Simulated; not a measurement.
# Cu4La4Mg2, a composed functional +U: a self-consistent calculation at fixed positions

Program: an electronic-structure code (development build), plane waves with its own PAW datasets. The cell is strained, with displaced atoms. It was generated, and needn't be a real material.

## Input

Lengths are in Å, energies in eV and positions fractional. Keys for the starting density, mixing and convergence are left out.

```yaml
crystal:
  lattice:
    - [8.109439, -0.078345, 0.015133]
    - [-0.078345, 8.033614, -0.031399]
    - [0.007571, -0.01571, 3.971615]
  atoms:
    - { symbol: Cu, position: [0.397171, 0.869303, 0.950078] }
    - { symbol: Cu, position: [0.126515, 0.358686, 0.935561] }
    - { symbol: Cu, position: [0.619803, 0.086984, 0.912493] }
    - { symbol: Cu, position: [0.900338, 0.626991, 0.984706] }
    - { symbol: La, position: [0.179991, 0.675939, 0.50638] }
    - { symbol: La, position: [0.309989, 0.169629, 0.513889] }
    - { symbol: La, position: [0.830862, 0.31049, 0.487286] }
    - { symbol: La, position: [0.653563, 0.832019, 0.457419] }
    - { symbol: Mg, position: [0.031422, 0.990466, 0.984401] }
    - { symbol: Mg, position: [0.484174, 0.508697, 0.934164] }
kpoints:
  mp_grid: { grid: [3, 3, 5], shift: [0.0, 0.5, 0.5] }
magnetization:
  spin_polarized: false
scf:
  occupations: { method: methfessel_paxton, width: 0.0137 }
  lower_state_search: "off"
hamiltonian:
  pseudopotentials: { kind: paw }
  xc:
    exchange: { pbe: { weight: 1.0, kappa: 0.532, mu: 0.1042 } }
    correlation: lyp
  hubbard:
    projectors: all-electron-ortho-atomic
    sites: [{ species: La, l: f, u_eff: 4.55 }]
basis:
  ecutwfc: 420
```

## Result

- Free energy: -54595.6050 eV per cell, -5459.5605 eV per atom (its zero depends on the PAW datasets)
- Energy extrapolated to zero smearing: -54595.6049 eV per cell
- Valence electrons: 140
- k-points at the start of the run: 23
- Spin: not polarised

Electrons near each atom are the smooth valence density's integral over a sphere (radii in Å: Cu 1.40, La 1.40, Mg 1.40). The spheres may overlap, only waves up to 11 Å⁻¹ are summed, and the values aren't ionic charges.

| Atom | Electrons |
|---|---|
| Cu 1 | 18.58 |
| Cu 2 | 18.48 |
| Cu 3 | 18.53 |
| Cu 4 | 18.34 |
| La 5 | 8.19 |
| La 6 | 8.23 |
| La 7 | 8.15 |
| La 8 | 8.22 |
| Mg 9 | 8.90 |
| Mg 10 | 8.86 |

Eigenvalues of the Hubbard occupation matrices (for one spin):

- La 5 4f: 0.00 0.00 0.00 0.00 0.01 0.01 0.01
- La 6 4f: 0.00 0.00 0.00 0.01 0.01 0.01 0.01
- La 7 4f: 0.00 0.00 0.00 0.00 0.01 0.01 0.01
- La 8 4f: 0.00 0.00 0.00 0.01 0.01 0.01 0.01

Long-wave Fourier components of the smooth valence density, as its integral over the cell times exp(-iG·r), in electrons:

| h k l | d, Å | Re | Im |
|---|---|---|---|
| 1 0 0 | 8.108 | -0.69 | -4.95 |
| 0 1 0 | 8.032 | 5.25 | 3.49 |
| 1 -1 0 | 5.763 | -25.1 | 8.13 |
| 1 1 0 | 5.652 | -29.5 | -1.64 |
| 2 0 0 | 4.054 | 12.2 | -3.98 |
| 0 2 0 | 4.016 | 4.42 | 0.88 |
| 0 0 1 | 3.971 | 52.2 | 24.2 |
| 2 -1 0 | 3.648 | 26.8 | -17.3 |
| 1 -2 0 | 3.627 | -32.2 | 8.88 |
| 2 1 0 | 3.591 | -27.1 | -0.07 |
| 1 0 1 | 3.572 | 5.01 | -8.41 |
| 1 2 0 | 3.571 | 17.0 | 1.82 |
| 0 1 -1 | 3.571 | -3.79 | 2.49 |
| 1 0 -1 | 3.562 | -1.74 | 3.83 |

This state isn't known to be the ground state.
